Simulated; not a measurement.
# Ti4Au6, r2SCAN: a self-consistent calculation at fixed positions

Program: an electronic-structure code (development build), plane waves with its own PAW datasets. The cell is a known structure type with other elements put in, then strained and with its atoms displaced. It was generated, and needn't be a real material.

## Input

Lengths are in Å, energies in eV and positions fractional. Keys for the starting density, mixing and convergence are left out.

```yaml
crystal:
  lattice:
    - [0.057091, 4.707302, -0.009582]
    - [7.419713, -2.265493, -0.048016]
    - [0.033977, 0.00952, -4.685461]
  atoms:
    - { symbol: Ti, position: [0.298207, 0.188094, 0.753111] }
    - { symbol: Ti, position: [0.687669, 0.802216, 0.243232] }
    - { symbol: Ti, position: [0.901356, 0.200235, 0.239131] }
    - { symbol: Ti, position: [0.099127, 0.807311, 0.745985] }
    - { symbol: Au, position: [0.718745, 0.007668, 0.749039] }
    - { symbol: Au, position: [0.276532, 0.994896, 0.248023] }
    - { symbol: Au, position: [0.9136, 0.397159, 0.748051] }
    - { symbol: Au, position: [0.079591, 0.597182, 0.244188] }
    - { symbol: Au, position: [0.476283, 0.393248, 0.255804] }
    - { symbol: Au, position: [0.520348, 0.603099, 0.743497] }
kpoints:
  mp_grid: { grid: [4, 3, 4], shift: [0.5, 0.0, 0.0] }
magnetization:
  spin_polarized: false
scf:
  occupations: { method: gaussian, width: 0.0307 }
  lower_state_search: "off"
hamiltonian:
  pseudopotentials: { kind: paw }
  xc: r2scan
basis:
  ecutwfc: 500
```

## Result

- Free energy: -89002.1163 eV per cell, -8900.2116 eV per atom (its zero depends on the PAW datasets)
- Energy extrapolated to zero smearing: -89002.1143 eV per cell
- Valence electrons: 162
- k-points at the start of the run: 24
- Spin: not polarised

Electrons near each atom are the smooth valence density's integral over a sphere (radii in Å: Ti 1.40, Au 1.40). The spheres may overlap, only waves up to 11 Å⁻¹ are summed, and the values aren't ionic charges.

| Atom | Electrons |
|---|---|
| Ti 1 | 10.90 |
| Ti 2 | 10.84 |
| Ti 3 | 10.88 |
| Ti 4 | 10.87 |
| Au 5 | 18.13 |
| Au 6 | 18.13 |
| Au 7 | 18.04 |
| Au 8 | 18.04 |
| Au 9 | 18.04 |
| Au 10 | 18.03 |

Long-wave Fourier components of the smooth valence density, as its integral over the cell times exp(-iG·r), in electrons:

| h k l | d, Å | Re | Im |
|---|---|---|---|
| 0 1 0 | 7.446 | -6.10 | -1.04 |
| 0 0 1 | 4.685 | 0.29 | 0.04 |
| 1 0 0 | 4.519 | -0.34 | -0.15 |
| 1 -1 0 | 4.457 | -1.51 | -0.21 |
| 0 1 1 | 3.991 | 1.28 | 0.80 |
| 0 1 -1 | 3.940 | 0.65 | -1.19 |
| 0 2 0 | 3.723 | 16.9 | -0.14 |
| 1 1 0 | 3.457 | 1.00 | -1.60 |
| 1 -2 0 | 3.375 | 0.68 | -1.33 |
| 1 0 1 | 3.265 | -15.9 | 0.04 |
| 1 0 -1 | 3.240 | 18.4 | 0.07 |
| 1 -1 -1 | 3.230 | 13.8 | 0.58 |
| 1 -1 1 | 3.228 | -15.6 | 0.41 |
| 0 2 1 | 2.935 | 2.09 | -0.09 |

This state isn't known to be the ground state.
